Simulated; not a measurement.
# NH3, a composed functional: a self-consistent calculation at fixed positions

Program: an electronic-structure code (development build), plane waves with its own PAW datasets. The system is an isolated atom, molecule or cluster in a periodic box.

## Input

Lengths are in Å, energies in eV and positions fractional. Keys for the starting density, mixing and convergence are left out.

```yaml
crystal:
  lattice:
    - [9.376505, 0.0, 0.0]
    - [0.0, 9.153524, 0.0]
    - [0.0, 0.0, 9.631663]
  atoms:
    - { symbol: "N", position: [0.465106229, 0.450965613, 0.478858702] }
    - { symbol: H, position: [0.562074974, 0.455606404, 0.42632372] }
    - { symbol: H, position: [0.481636977, 0.448592969, 0.57367628] }
    - { symbol: H, position: [0.437925026, 0.551407031, 0.461031205] }
kpoints:
  mp_grid: { grid: [1, 1, 1], shift: [0.0, 0.0, 0.0] }
magnetization:
  spin_polarized: false
scf:
  occupations: { method: gaussian, width: 0.0132 }
  lower_state_search: "off"
hamiltonian:
  pseudopotentials: { kind: paw }
  xc:
    exchange: { pbe: { weight: 1.0, kappa: 1.281, mu: 0.1062 } }
    correlation: pbesol
basis:
  ecutwfc: 420
```

## Result

- Free energy: -425.1447 eV per cell, -106.2862 eV per atom (its zero depends on the PAW datasets)
- Energy extrapolated to zero smearing: -425.1447 eV per cell
- Valence electrons: 8
- k-points at the start of the run: 1
- Spin: not polarised

Electrons near each atom are the smooth valence density's integral over a sphere (radii in Å: N 1.02, H 0.66). The spheres may overlap, only waves up to 11 Å⁻¹ are summed, and the values aren't ionic charges.

| Atom | Electrons |
|---|---|
| N 1 | 5.56 |
| H 2 | 0.92 |
| H 3 | 1.15 |
| H 4 | 1.06 |

Long-wave Fourier components of the smooth valence density, as its integral over the cell times exp(-iG·r), in electrons:

| h k l | d, Å | Re | Im |
|---|---|---|---|
| 0 0 1 | 9.632 | -7.44 | -0.92 |
| 1 0 0 | 9.377 | -7.37 | -1.28 |
| 0 1 0 | 9.153 | -7.23 | -1.86 |
| 1 0 1 | 6.719 | 6.77 | 2.04 |
| 1 0 -1 | 6.719 | 6.95 | 0.39 |
| 0 1 1 | 6.635 | 6.55 | 2.55 |
| 0 1 -1 | 6.635 | 6.90 | 0.89 |
| 1 1 0 | 6.550 | 6.42 | 2.86 |
| 1 -1 0 | 6.550 | 6.93 | -0.58 |
| 1 1 1 | 5.416 | -5.74 | -3.42 |
| 1 1 -1 | 5.416 | -6.20 | -1.94 |
| 1 -1 1 | 5.416 | -6.54 | -0.23 |
| 1 -1 -1 | 5.416 | -6.38 | 1.24 |
| 0 0 2 | 4.816 | 5.98 | 1.58 |

This state isn't known to be the ground state.
